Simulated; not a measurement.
# Ni2Br4HoC2, PBE: a self-consistent calculation at fixed positions

Program: an electronic-structure code (development build), plane waves with its own PAW datasets. The cell is a stack of two films. It was generated, and needn't be a real material.

## Input

Lengths are in Å, energies in eV and positions fractional. Keys for the starting density, mixing and convergence are left out.

```yaml
crystal:
  lattice:
    - [3.79306, -0.098079, -0.029197]
    - [-1.806438, 3.304211, -0.015412]
    - [-0.119771, -0.140661, 15.768508]
  atoms:
    - { symbol: Ni, position: [0.175498, 0.973754, 0.194243] }
    - { symbol: Ni, position: [0.788582, 0.3431, 0.554527] }
    - { symbol: Br, position: [0.459109, 0.640251, 0.09981] }
    - { symbol: Br, position: [0.126633, 0.965225, 0.457857] }
    - { symbol: Br, position: [0.780239, 0.281054, 0.275067] }
    - { symbol: Br, position: [0.508166, 0.669466, 0.633199] }
    - { symbol: Ho, position: [0.619305, 0.101154, 0.937757] }
    - { symbol: C, position: [0.596678, 0.586225, 0.808885] }
    - { symbol: C, position: [0.258056, 0.433259, 0.84877] }
kpoints:
  mp_grid: { grid: [6, 6, 2], shift: [0.0, 0.0, 0.5] }
magnetization:
  spin_polarized: false
scf:
  occupations: { method: fermi_dirac, width: 0.0323 }
  lower_state_search: "off"
hamiltonian:
  pseudopotentials: { kind: paw }
  xc: pbe
basis:
  ecutwfc: 420
```

## Result

- Free energy: -34629.2419 eV per cell, -3847.6935 eV per atom (its zero depends on the PAW datasets)
- Energy extrapolated to zero smearing: -34629.1469 eV per cell
- Valence electrons: 93
- k-points at the start of the run: 36
- Spin: not polarised

Electrons near each atom are the smooth valence density's integral over a sphere (radii in Å: Ni 1.38, Br 1.40, Ho 1.40, C 1.06). The spheres may overlap, only waves up to 11 Å⁻¹ are summed, and the values aren't ionic charges.

| Atom | Electrons |
|---|---|
| Ni 1 | 17.41 |
| Ni 2 | 17.35 |
| Br 3 | 6.13 |
| Br 4 | 6.02 |
| Br 5 | 6.11 |
| Br 6 | 6.06 |
| Ho 7 | 18.92 |
| C 8 | 3.97 |
| C 9 | 4.14 |

Long-wave Fourier components of the smooth valence density, as its integral over the cell times exp(-iG·r), in electrons:

| h k l | d, Å | Re | Im |
|---|---|---|---|
| 0 0 1 | 15.765 | 5.36 | -3.42 |
| 0 0 2 | 7.883 | 10.5 | -9.10 |
| 0 0 3 | 5.255 | -20.7 | 36.6 |
| 0 0 4 | 3.941 | 1.51 | 10.7 |
| 1 0 0 | 3.280 | -6.49 | 9.98 |
| 1 -1 0 | 3.276 | -18.1 | -11.5 |
| 0 1 0 | 3.256 | 12.0 | -14.8 |
| 1 0 -1 | 3.226 | 3.25 | 4.27 |
| 1 -1 -1 | 3.210 | 15.4 | 13.1 |
| 1 -1 1 | 3.205 | -13.1 | -1.47 |
| 0 1 -1 | 3.200 | 11.5 | 19.0 |
| 1 0 1 | 3.198 | -31.4 | -20.5 |
| 0 1 1 | 3.177 | 22.3 | -11.4 |
| 0 0 5 | 3.153 | 8.25 | 18.2 |

This state isn't known to be the ground state.
